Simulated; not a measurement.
# Sc4Si8Rh4, PBE: a self-consistent calculation at fixed positions

Program: an electronic-structure code (development build), plane waves with its own PAW datasets. The cell matches entry 2106278 of the Crystallography Open Database, at 1.032 times its volume per atom.

## Input

Lengths are in Å, energies in eV and positions fractional. Keys for the starting density, mixing and convergence are left out.

```yaml
crystal:
  lattice:
    - [6.358222, 0.0, 0.0]
    - [0.0, 4.067363, 0.0]
    - [0.0, 0.0, 9.617165]
  atoms:
    - { symbol: Sc, position: [0.2385, 0.25, 0.3181] }
    - { symbol: Sc, position: [0.2615, 0.75, 0.8181] }
    - { symbol: Sc, position: [0.7385, 0.25, 0.1819] }
    - { symbol: Sc, position: [0.7615, 0.75, 0.6819] }
    - { symbol: Si, position: [0.2318, 0.25, 0.0282] }
    - { symbol: Si, position: [0.2682, 0.75, 0.5282] }
    - { symbol: Si, position: [0.7318, 0.25, 0.4718] }
    - { symbol: Si, position: [0.7682, 0.75, 0.9718] }
    - { symbol: Rh, position: [0.5832, 0.25, 0.9008] }
    - { symbol: Rh, position: [0.9168, 0.75, 0.4008] }
    - { symbol: Rh, position: [0.0832, 0.25, 0.5992] }
    - { symbol: Rh, position: [0.4168, 0.75, 0.0992] }
    - { symbol: Si, position: [0.9573, 0.25, 0.8413] }
    - { symbol: Si, position: [0.5427, 0.75, 0.3413] }
    - { symbol: Si, position: [0.4573, 0.25, 0.6587] }
    - { symbol: Si, position: [0.0427, 0.75, 0.1587] }
kpoints:
  mp_grid: { grid: [3, 5, 2], shift: [0.5, 0.0, 0.0] }
magnetization:
  spin_polarized: false
scf:
  occupations: { method: fermi_dirac }
  lower_state_search: "off"
hamiltonian:
  pseudopotentials: { kind: paw }
  xc: pbe
basis:
  ecutwfc: 420
```

## Result

- Free energy: -39256.0123 eV per cell, -2453.5008 eV per atom (its zero depends on the PAW datasets)
- Energy extrapolated to zero smearing: -39255.9619 eV per cell
- Valence electrons: 144
- k-points at the start of the run: 12
- Spin: not polarised

Electrons near each atom are the smooth valence density's integral over a sphere (radii in Å: Sc 1.40, Si 1.40, Rh 1.40). The spheres may overlap, only waves up to 11 Å⁻¹ are summed, and the values aren't ionic charges.

| Atom | Electrons |
|---|---|
| Sc 1 | 9.65 |
| Sc 2 | 9.65 |
| Sc 3 | 9.65 |
| Sc 4 | 9.65 |
| Si 5 | 3.64 |
| Si 6 | 3.64 |
| Si 7 | 3.64 |
| Si 8 | 3.64 |
| Rh 9 | 16.57 |
| Rh 10 | 16.57 |
| Rh 11 | 16.57 |
| Rh 12 | 16.57 |
| Si 13 | 3.61 |
| Si 14 | 3.61 |
| Si 15 | 3.61 |
| Si 16 | 3.61 |

Long-wave Fourier components of the smooth valence density, as its integral over the cell times exp(-iG·r), in electrons:

| h k l | d, Å | Re | Im |
|---|---|---|---|
| 1 0 1 | 5.304 | -35.2 | 0.00 |
| 1 0 -1 | 5.304 | -35.2 | 0.00 |
| 0 0 2 | 4.809 | 0.49 | 0.00 |
| 1 0 2 | 3.835 | -5.47 | 0.00 |
| 1 0 -2 | 3.835 | 5.47 | 0.00 |
| 0 1 1 | 3.746 | 6.79 | 0.00 |
| 0 1 -1 | 3.746 | -6.79 | 0.00 |
| 1 1 1 | 3.228 | 25.2 | 0.00 |
| 1 1 -1 | 3.228 | 25.2 | 0.00 |
| 1 -1 1 | 3.228 | -25.2 | 0.00 |
| 1 -1 -1 | 3.228 | -25.2 | 0.00 |
| 2 0 0 | 3.179 | -4.20 | 0.00 |
| 2 0 1 | 3.018 | 16.4 | 0.00 |
| 2 0 -1 | 3.018 | -16.4 | 0.00 |

This state isn't known to be the ground state.
